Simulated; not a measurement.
# Tl2EuIO4, r2SCAN: a self-consistent calculation at fixed positions

Program: an electronic-structure code (development build), plane waves with its own PAW datasets. The cell is a known structure type with other elements put in, then strained and with its atoms displaced. It was generated, and needn't be a real material.

## Input

Lengths are in Å, energies in eV and positions fractional. Keys for the starting density, mixing and convergence are left out.

```yaml
crystal:
  lattice:
    - [3.886681, -0.048491, -0.054148]
    - [-0.048491, 3.864766, 0.043895]
    - [-0.131952, 0.106965, 9.187029]
  atoms:
    - { symbol: Tl, position: [0.523148, 0.47775, 0.744033] }
    - { symbol: Tl, position: [0.545267, 0.483804, 0.263692] }
    - { symbol: Eu, position: [0.013608, 0.033884, 0.004455], spin: 7.0 }
    - { symbol: I, position: [0.020009, 0.975049, 0.504255] }
    - { symbol: O, position: [0.50284, 0.998895, 0.852966] }
    - { symbol: O, position: [0.987464, 0.497239, 0.861939] }
    - { symbol: O, position: [0.545806, 0.006393, 0.134608] }
    - { symbol: O, position: [0.978756, 0.527552, 0.139876] }
kpoints:
  mp_grid: { grid: [5, 5, 2], shift: [0.5, 0.0, 0.5] }
magnetization:
  spin_polarized: true
scf:
  occupations: { method: fermi_dirac }
hamiltonian:
  pseudopotentials: { kind: paw }
  xc: r2scan
basis:
  ecutwfc: 500
```

## Result

- Free energy: -41498.3824 eV per cell, -5187.2978 eV per atom (its zero depends on the PAW datasets)
- Energy extrapolated to zero smearing: -41498.3424 eV per cell
- Valence electrons: 84
- k-points at the start of the run: 25
- Spin: collinear
- Total spin moment of the cell: about 5.7 μB

Electrons near each atom are the smooth valence density's integral over a sphere (radii in Å: Tl 1.40, Eu 1.40, I 1.40, O 0.95). The spheres may overlap, only waves up to 11 Å⁻¹ are summed, and the values aren't ionic charges. The spin moments are the program's own, from other spheres that don't overlap.

| Atom | Electrons | Spin moment, μB |
|---|---|---|
| Tl 1 | 11.34 | 0.00 |
| Tl 2 | 11.27 | 0.01 |
| Eu 3 | 14.90 | 5.78 |
| I 4 | 15.08 | 0.02 |
| O 5 | 5.69 | -0.07 |
| O 6 | 5.71 | -0.10 |
| O 7 | 5.69 | -0.09 |
| O 8 | 5.70 | -0.09 |

Long-wave Fourier components of the smooth valence density, as its integral over the cell times exp(-iG·r), in electrons:

| h k l | d, Å | Re | Im |
|---|---|---|---|
| 0 0 1 | 9.183 | 13.3 | 0.27 |
| 0 0 2 | 4.591 | 3.07 | -0.64 |
| 1 0 0 | 3.885 | 7.20 | 3.74 |
| 0 1 0 | 3.863 | 6.53 | -1.97 |
| 1 0 -1 | 3.614 | -1.58 | 2.59 |
| 0 1 1 | 3.590 | 1.09 | -3.40 |
| 1 0 1 | 3.542 | 3.02 | 1.29 |
| 0 1 -1 | 3.533 | -0.39 | -3.86 |
| 0 0 3 | 3.061 | -13.9 | -1.03 |
| 1 0 -2 | 3.007 | 32.1 | -3.63 |
| 0 1 2 | 2.989 | 33.2 | -0.89 |
| 1 0 2 | 2.926 | 33.3 | -6.79 |
| 0 1 -2 | 2.924 | 31.3 | 2.95 |
| 1 -1 0 | 2.773 | 12.9 | -6.03 |

This state isn't known to be the ground state.
